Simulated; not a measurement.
# IrSi3Y, PBE: a self-consistent calculation at fixed positions

Program: an electronic-structure code (development build), plane waves with its own PAW datasets. The cell is a known structure type with other elements put in, then strained and with its atoms displaced. It was generated, and needn't be a real material.

## Input

Lengths are in Å, energies in eV and positions fractional. Keys for the starting density, mixing and convergence are left out.

```yaml
crystal:
  lattice:
    - [0.04444, 4.234152, 0.026034]
    - [4.231518, 0.04444, -0.079828]
    - [2.229682, 2.109389, -4.87988]
  atoms:
    - { symbol: Ir, position: [0.009888, 0.98851, 0.036671] }
    - { symbol: Si, position: [0.819219, 0.78054, 0.506018] }
    - { symbol: Si, position: [0.623973, 0.113544, 0.752636] }
    - { symbol: Si, position: [0.147698, 0.654903, 0.82208] }
    - { symbol: "Y", position: [0.340537, 0.37795, 0.292178] }
kpoints:
  mp_grid: { grid: [5, 5, 4], shift: [0.5, 0.0, 0.0] }
magnetization:
  spin_polarized: false
scf:
  occupations: { method: fermi_dirac }
  lower_state_search: "off"
hamiltonian:
  pseudopotentials: { kind: paw }
  xc: pbe
basis:
  ecutwfc: 420
```

## Result

- Free energy: -17694.2544 eV per cell, -3538.8509 eV per atom (its zero depends on the PAW datasets)
- Energy extrapolated to zero smearing: -17694.2263 eV per cell
- Valence electrons: 40
- k-points at the start of the run: 51
- Spin: not polarised

Electrons near each atom are the smooth valence density's integral over a sphere (radii in Å: Ir 1.40, Si 1.40, Y 1.40). The spheres may overlap, only waves up to 11 Å⁻¹ are summed, and the values aren't ionic charges.

| Atom | Electrons |
|---|---|
| Ir 1 | 16.41 |
| Si 2 | 3.79 |
| Si 3 | 3.60 |
| Si 4 | 3.85 |
| Y 5 | 8.89 |

Long-wave Fourier components of the smooth valence density, as its integral over the cell times exp(-iG·r), in electrons:

| h k l | d, Å | Re | Im |
|---|---|---|---|
| 0 0 1 | 4.850 | 9.95 | -6.03 |
| 0 1 1 | 3.931 | 7.88 | 3.31 |
| 1 0 0 | 3.898 | 9.27 | -4.94 |
| 1 0 1 | 3.862 | 6.83 | -1.20 |
| 0 1 0 | 3.824 | 8.07 | -1.57 |
| 1 1 1 | 3.024 | 14.0 | -2.49 |
| 1 -1 0 | 2.960 | 13.6 | -0.38 |
| 0 1 2 | 2.617 | 11.7 | -1.72 |
| 1 1 2 | 2.587 | 5.20 | -8.11 |
| 1 0 -1 | 2.586 | 12.3 | -0.64 |
| 1 -1 -1 | 2.568 | 5.41 | 5.71 |
| 1 0 2 | 2.554 | 11.8 | -1.55 |
| 1 1 0 | 2.546 | 7.09 | 5.69 |
| 0 1 -1 | 2.523 | 11.1 | -0.18 |

This state isn't known to be the ground state.
